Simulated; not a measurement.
# SrF6Cr, PBEsol +U with spin-orbit coupling: a self-consistent calculation at fixed positions

Program: an electronic-structure code (development build), plane waves with its own PAW datasets. The cell matches entry 1525279 of the Crystallography Open Database, at 0.994 times its volume per atom.

## Input

Lengths are in Å, energies in eV and positions fractional. Keys for the starting density, mixing and convergence are left out.

```yaml
crystal:
  lattice:
    - [3.54772115, 2.04827623, 2.28330715]
    - [-3.54772115, 2.04827623, 2.28330715]
    - [0.0, -4.09655247, 2.28330715]
  atoms:
    - { symbol: Sr, position: [0.5, 0.5, 0.5] }
    - { symbol: F, position: [0.263, 0.888, 0.263] }
    - { symbol: F, position: [0.263, 0.263, 0.888] }
    - { symbol: F, position: [0.888, 0.263, 0.263] }
    - { symbol: F, position: [0.737, 0.112, 0.737] }
    - { symbol: F, position: [0.112, 0.737, 0.737] }
    - { symbol: F, position: [0.737, 0.737, 0.112] }
    - { symbol: Cr, position: [0.0, 0.0, 0.0], spin: 3, spin_axis: [-0.15592, -0.29222, -0.94356] }
kpoints:
  mp_grid: { grid: [4, 4, 4], shift: [0.5, 0.5, 0.5] }
magnetization:
  noncollinear: true
  spin_orbit: true
scf:
  occupations: { method: fermi_dirac, width: 0.1169 }
hamiltonian:
  pseudopotentials: { kind: paw_fr }
  xc: pbesol
  hubbard:
    projectors: all-electron-ortho-atomic
    sites: [{ species: Cr, l: d, u_eff: 5.03 }]
basis:
  ecutwfc: 420
```

## Result

- Free energy: -11647.9031 eV per cell, -1455.9879 eV per atom (its zero depends on the PAW datasets)
- Energy extrapolated to zero smearing: -11647.9023 eV per cell
- Valence electrons: 66
- k-points at the start of the run: 32
- Spin: spinor wavefunctions
- Total spin moment of the cell: about (0.0, 0.0, -2.0) μB

Electrons near each atom are the smooth valence density's integral over a sphere (radii in Å: Sr 1.40, F 0.96, Cr 1.40). The spheres may overlap, only waves up to 11 Å⁻¹ are summed, and the values aren't ionic charges. The spin moments are the program's own, under a smooth weight round each atom that overlaps its neighbours', so an atom can show some of a neighbour's spin and they needn't add up to the total.

| Atom | Electrons | Spin moment (x, y, z), μB |
|---|---|---|
| Sr 1 | 7.93 | 0.00, 0.00, 0.00 |
| F 2 | 6.73 | 0.00, 0.00, -0.15 |
| F 3 | 6.73 | 0.00, 0.00, -0.15 |
| F 4 | 6.73 | 0.00, 0.00, -0.15 |
| F 5 | 6.73 | 0.00, 0.00, -0.15 |
| F 6 | 6.73 | 0.00, 0.00, -0.15 |
| F 7 | 6.73 | 0.00, 0.00, -0.15 |
| Cr 8 | 15.61 | 0.00, 0.00, -1.85 |

Eigenvalues of the Hubbard occupation matrices (spin and orbital together):

- Cr 8 3d: 0.14 0.16 0.16 0.29 0.29 0.30 0.36 0.36 0.97 0.98

Long-wave Fourier components of the smooth valence density, as its integral over the cell times exp(-iG·r), in electrons:

| h k l | d, Å | Re | Im |
|---|---|---|---|
| 0 1 0 | 4.574 | 12.1 | 0.00 |
| 1 0 0 | 4.574 | 12.1 | 0.00 |
| 0 0 1 | 4.574 | 12.1 | 0.00 |
| 1 -1 0 | 3.548 | 10.5 | 0.00 |
| 0 1 -1 | 3.548 | 10.5 | 0.00 |
| 1 0 -1 | 3.548 | 10.5 | 0.00 |
| 0 1 1 | 2.992 | 15.6 | 0.00 |
| 1 0 1 | 2.992 | 15.6 | 0.00 |
| 1 1 0 | 2.992 | 15.6 | 0.00 |
| 1 -1 1 | 2.803 | 13.6 | 0.00 |
| 1 -1 -1 | 2.803 | 13.6 | 0.00 |
| 1 1 -1 | 2.803 | 13.6 | 0.00 |
| 0 2 0 | 2.287 | -5.88 | 0.00 |
| 2 0 0 | 2.287 | -5.88 | 0.00 |

This state isn't known to be the ground state.
